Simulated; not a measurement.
# CdW2, a composed functional: a self-consistent calculation at fixed positions

Program: an electronic-structure code (development build), plane waves with its own PAW datasets. The cell is a known structure type with other elements put in, then strained and with its atoms displaced. It was generated, and needn't be a real material.

## Input

Lengths are in Å, energies in eV and positions fractional. Keys for the starting density, mixing and convergence are left out.

```yaml
crystal:
  lattice:
    - [0.06942, 3.531768, -0.001217]
    - [3.444241, 0.06942, 0.024738]
    - [1.712821, 1.80276, -6.214163]
  atoms:
    - { symbol: Cd, position: [0.114656, 0.960957, 0.996673] }
    - { symbol: W, position: [0.434961, 0.417739, 0.209774], spin: 1.0 }
    - { symbol: W, position: [0.652678, 0.681678, 0.737471], spin: 1.0 }
kpoints:
  mp_grid: { grid: [5, 5, 3], shift: [0, 0, 0] }
magnetization:
  spin_polarized: true
scf:
  occupations: { method: fermi_dirac }
hamiltonian:
  pseudopotentials: { kind: paw }
  xc: { preset: r2scan0, exx: 0.238 }
basis:
  ecutwfc: 500
```

## Result

- Free energy: -29045.3758 eV per cell, -9681.7919 eV per atom (its zero depends on the PAW datasets)
- Energy extrapolated to zero smearing: -29045.3709 eV per cell
- Valence electrons: 48
- k-points at the start of the run: 38
- Spin: collinear
- Total spin moment of the cell: about 1.7 μB

Electrons near each atom are the smooth valence density's integral over a sphere (radii in Å: Cd 1.40, W 1.40). The spheres may overlap, only waves up to 11 Å⁻¹ are summed, and the values aren't ionic charges. The spin moments are the program's own, from other spheres that don't overlap.

| Atom | Electrons | Spin moment, μB |
|---|---|---|
| Cd 1 | 19.19 | 0.04 |
| W 2 | 12.09 | 2.08 |
| W 3 | 11.96 | -1.21 |

Long-wave Fourier components of the smooth valence density, as its integral over the cell times exp(-iG·r), in electrons:

| h k l | d, Å | Re | Im |
|---|---|---|---|
| 0 0 1 | 6.225 | 20.1 | 0.73 |
| 1 0 1 | 3.397 | -0.37 | -8.13 |
| 1 0 0 | 3.395 | -1.44 | -6.16 |
| 0 1 0 | 3.330 | 3.51 | 6.87 |
| 0 1 1 | 3.305 | 1.19 | 5.72 |
| 0 0 2 | 3.113 | -0.34 | -4.29 |
| 1 0 2 | 2.690 | 17.7 | -7.34 |
| 1 0 -1 | 2.687 | 15.3 | -11.3 |
| 0 1 -1 | 2.668 | 19.3 | -1.05 |
| 0 1 2 | 2.631 | 18.0 | 3.61 |
| 1 1 1 | 2.515 | 21.1 | -9.86 |
| 1 -1 0 | 2.417 | 17.3 | -8.87 |
| 1 1 0 | 2.340 | 10.5 | -5.31 |
| 1 1 2 | 2.324 | 11.1 | -5.03 |

A later search on this cell and these settings reached a state 116 meV per atom lower, so the state above isn't the ground state.
